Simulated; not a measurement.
# KHoS2, PBE: a self-consistent calculation at fixed positions

Program: an electronic-structure code (development build), plane waves with its own PAW datasets. The cell is strained, with displaced atoms. It was generated, and needn't be a real material.

## Input

Lengths are in Å, energies in eV and positions fractional. Keys for the starting density, mixing and convergence are left out.

```yaml
crystal:
  lattice:
    - [4.059145, 0.016125, 0.034981]
    - [-2.015608, 3.469598, -0.010053]
    - [-1.961298, 1.166776, 7.318254]
  atoms:
    - { symbol: K, position: [0.003052, 0.023846, 2.3e-05] }
    - { symbol: Ho, position: [0.467632, 0.503317, 0.504798] }
    - { symbol: S, position: [0.265095, 0.761548, 0.709418] }
    - { symbol: S, position: [0.764139, 0.234409, 0.297855] }
kpoints:
  mp_grid: { grid: [5, 5, 3], shift: [0.5, 0.5, 0.5] }
magnetization:
  spin_polarized: false
scf:
  occupations: { method: fermi_dirac }
  lower_state_search: "off"
hamiltonian:
  pseudopotentials: { kind: paw }
  xc: pbe
basis:
  ecutwfc: 420
```

## Result

- Free energy: -14665.5640 eV per cell, -3666.3910 eV per atom (its zero depends on the PAW datasets)
- Energy extrapolated to zero smearing: -14665.2184 eV per cell
- Valence electrons: 42
- k-points at the start of the run: 38
- Spin: not polarised

Electrons near each atom are the smooth valence density's integral over a sphere (radii in Å: K 1.40, Ho 1.40, S 1.32). The spheres may overlap, only waves up to 11 Å⁻¹ are summed, and the values aren't ionic charges.

| Atom | Electrons |
|---|---|
| K 1 | 7.86 |
| Ho 2 | 18.90 |
| S 3 | 5.37 |
| S 4 | 5.33 |

Long-wave Fourier components of the smooth valence density, as the integral over the cell of the density times exp(-iG·r), in electrons:

| h k l | d, Å | Re | Im |
|---|---|---|---|
| 0 0 1 | 7.332 | -14.1 | 0.64 |
| 0 0 2 | 3.666 | 15.0 | -0.64 |
| 1 0 0 | 3.483 | -8.81 | -3.12 |
| 1 -1 -1 | 3.443 | -7.29 | -3.08 |
| 0 1 0 | 3.433 | -8.51 | -0.53 |
| 1 -1 0 | 3.342 | 13.3 | 4.63 |
| 1 0 -1 | 3.334 | 13.5 | 3.69 |
| 0 1 1 | 3.320 | 13.7 | -1.50 |
| 1 0 1 | 2.986 | 23.5 | 1.63 |
| 0 1 -1 | 2.934 | 23.0 | -0.44 |
| 1 -1 -2 | 2.932 | 22.3 | 4.10 |
| 1 -1 1 | 2.753 | -6.30 | -2.09 |
| 0 1 2 | 2.734 | -6.02 | 0.27 |
| 1 0 -2 | 2.725 | -5.24 | -3.52 |

This state isn't known to be the ground state. Spin polarisation was switched off, and a magnetic state may lie much lower.
